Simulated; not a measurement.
# Nb2LiO5FAg3, PBE: a self-consistent calculation at fixed positions

Program: an electronic-structure code (development build), plane waves with its own PAW datasets. The cell is a crystal's, with a point defect. It was generated, and needn't be a real material.

## Input

Lengths are in Å, energies in eV and positions fractional. Keys for the starting density, mixing and convergence are left out.

```yaml
crystal:
  lattice:
    - [2.592196, 4.647044, -0.011367]
    - [2.608182, -4.65628, -0.036865]
    - [1.827188, -0.020558, -6.304276]
  atoms:
    - { symbol: Nb, position: [0.350988, 0.676262, 0.983028] }
    - { symbol: Nb, position: [0.63744, 0.302984, 0.015496] }
    - { symbol: Li, position: [0.008162, 0.969397, 0.994284] }
    - { symbol: O, position: [0.387283, 0.406485, 0.810715] }
    - { symbol: F, position: [0.590492, 0.594914, 0.178737] }
    - { symbol: O, position: [0.722814, 0.078582, 0.814963] }
    - { symbol: O, position: [0.963783, 0.272539, 0.182384] }
    - { symbol: O, position: [0.285932, 0.952389, 0.162754] }
    - { symbol: O, position: [0.092742, 0.754951, 0.816905] }
    - { symbol: Ag, position: [0.843655, 0.177129, 0.492374] }
    - { symbol: Ag, position: [0.193265, 0.858008, 0.503188] }
    - { symbol: Ag, position: [0.498306, 0.502992, 0.484537] }
kpoints:
  mp_grid: { grid: [4, 4, 3], shift: [0.0, 0.5, 0.0] }
magnetization:
  spin_polarized: false
scf:
  occupations: { method: fermi_dirac }
  lower_state_search: "off"
hamiltonian:
  pseudopotentials: { kind: paw }
  xc: pbe
basis:
  ecutwfc: 420
```

## Result

- Free energy: -35727.5002 eV per cell, -2977.2917 eV per atom (its zero depends on the PAW datasets)
- Energy extrapolated to zero smearing: -35727.4092 eV per cell
- Valence electrons: 123
- k-points at the start of the run: 24
- Spin: not polarised

Electrons near each atom are the smooth valence density's integral over a sphere (radii in Å: Nb 1.40, Li 1.40, O 0.95, F 0.96, Ag 1.40). The spheres may overlap, only waves up to 11 Å⁻¹ are summed, and the values aren't ionic charges.

| Atom | Electrons |
|---|---|
| Nb 1 | 11.84 |
| Nb 2 | 11.90 |
| Li 3 | 3.55 |
| O 4 | 5.69 |
| F 5 | 6.85 |
| O 6 | 5.75 |
| O 7 | 5.70 |
| O 8 | 5.84 |
| O 9 | 5.73 |
| Ag 10 | 18.32 |
| Ag 11 | 18.22 |
| Ag 12 | 18.31 |

Long-wave Fourier components of the smooth valence density, as its integral over the cell times exp(-iG·r), in electrons:

| h k l | d, Å | Re | Im |
|---|---|---|---|
| 0 0 1 | 6.287 | -12.4 | -2.15 |
| 1 -1 0 | 4.652 | -6.20 | 1.09 |
| 0 1 0 | 4.395 | -4.17 | -2.00 |
| 1 0 0 | 4.388 | -12.3 | -4.14 |
| 0 1 1 | 4.133 | -7.99 | 4.22 |
| 1 0 1 | 4.114 | -4.99 | 1.82 |
| 1 -1 -1 | 3.749 | -5.46 | 2.25 |
| 1 -1 1 | 3.730 | -5.63 | -4.20 |
| 1 0 -1 | 3.238 | -9.24 | -1.48 |
| 0 1 -1 | 3.234 | -2.12 | -0.87 |
| 0 0 2 | 3.143 | 36.7 | 1.76 |
| 0 1 2 | 2.937 | -1.92 | -2.24 |
| 1 0 2 | 2.926 | -5.85 | -2.40 |
| 1 -2 0 | 2.635 | -42.3 | -6.97 |

This state isn't known to be the ground state.
